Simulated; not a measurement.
# Ir3PrB2, PBE: a self-consistent calculation at fixed positions

Program: an electronic-structure code (development build), plane waves with its own PAW datasets. The cell is disordered. It was generated, and needn't be a real material.

## Input

Lengths are in Å, energies in eV and positions fractional. Keys for the starting density, mixing and convergence are left out.

```yaml
crystal:
  lattice:
    - [4.805355, -0.861478, -0.448265]
    - [-0.391077, 3.979612, -0.045397]
    - [-0.632449, -0.587351, 4.429318]
  atoms:
    - { symbol: Ir, position: [0.893378, 0.113209, 0.56053] }
    - { symbol: Ir, position: [0.125055, 0.665862, 0.456151] }
    - { symbol: Ir, position: [0.972447, 0.782472, 0.953486] }
    - { symbol: Pr, position: [0.508816, 0.202193, 0.917337] }
    - { symbol: B, position: [0.677845, 0.522201, 0.455178] }
    - { symbol: B, position: [0.491224, 0.800371, 0.282594] }
kpoints:
  mp_grid: { grid: [4, 5, 4], shift: [0.5, 0.0, 0.0] }
magnetization:
  spin_polarized: false
scf:
  occupations: { method: fermi_dirac }
  lower_state_search: "off"
hamiltonian:
  pseudopotentials: { kind: paw }
  xc: pbe
basis:
  ecutwfc: 420
```

## Result

- Free energy: -43049.4722 eV per cell, -7174.9120 eV per atom (its zero depends on the PAW datasets)
- Energy extrapolated to zero smearing: -43049.3322 eV per cell
- Valence electrons: 70
- k-points at the start of the run: 40
- Spin: not polarised

Electrons near each atom are the smooth valence density's integral over a sphere (radii in Å: Ir 1.40, Pr 1.40, B 1.15). The spheres may overlap, only waves up to 11 Å⁻¹ are summed, and the values aren't ionic charges.

| Atom | Electrons |
|---|---|
| Ir 1 | 16.81 |
| Ir 2 | 16.84 |
| Ir 3 | 16.47 |
| Pr 4 | 10.85 |
| B 5 | 3.22 |
| B 6 | 3.21 |

Long-wave Fourier components of the smooth valence density, as the integral over the cell of the density times exp(-iG·r), in electrons:

| h k l | d, Å | Re | Im |
|---|---|---|---|
| 1 0 0 | 4.571 | 21.1 | 3.43 |
| 0 0 1 | 4.334 | -7.13 | 6.59 |
| 0 1 0 | 3.778 | 6.46 | 9.16 |
| 1 0 -1 | 3.630 | -5.10 | -0.88 |
| 1 -1 0 | 3.478 | -6.73 | -8.46 |
| 0 1 -1 | 3.167 | -3.72 | -3.91 |
| 1 0 1 | 2.814 | -12.2 | 4.18 |
| 1 -1 -1 | 2.729 | 6.39 | -20.5 |
| 1 -1 1 | 2.697 | 9.37 | -13.7 |
| 0 1 1 | 2.609 | 6.59 | 6.82 |
| 1 1 0 | 2.555 | 9.71 | 18.0 |
| 1 1 -1 | 2.519 | -7.13 | 2.83 |
| 2 -1 0 | 2.288 | -3.73 | 6.87 |
| 2 0 0 | 2.286 | 11.8 | 1.28 |

This state isn't known to be the ground state. Spin polarisation was switched off, and a magnetic state may lie much lower.
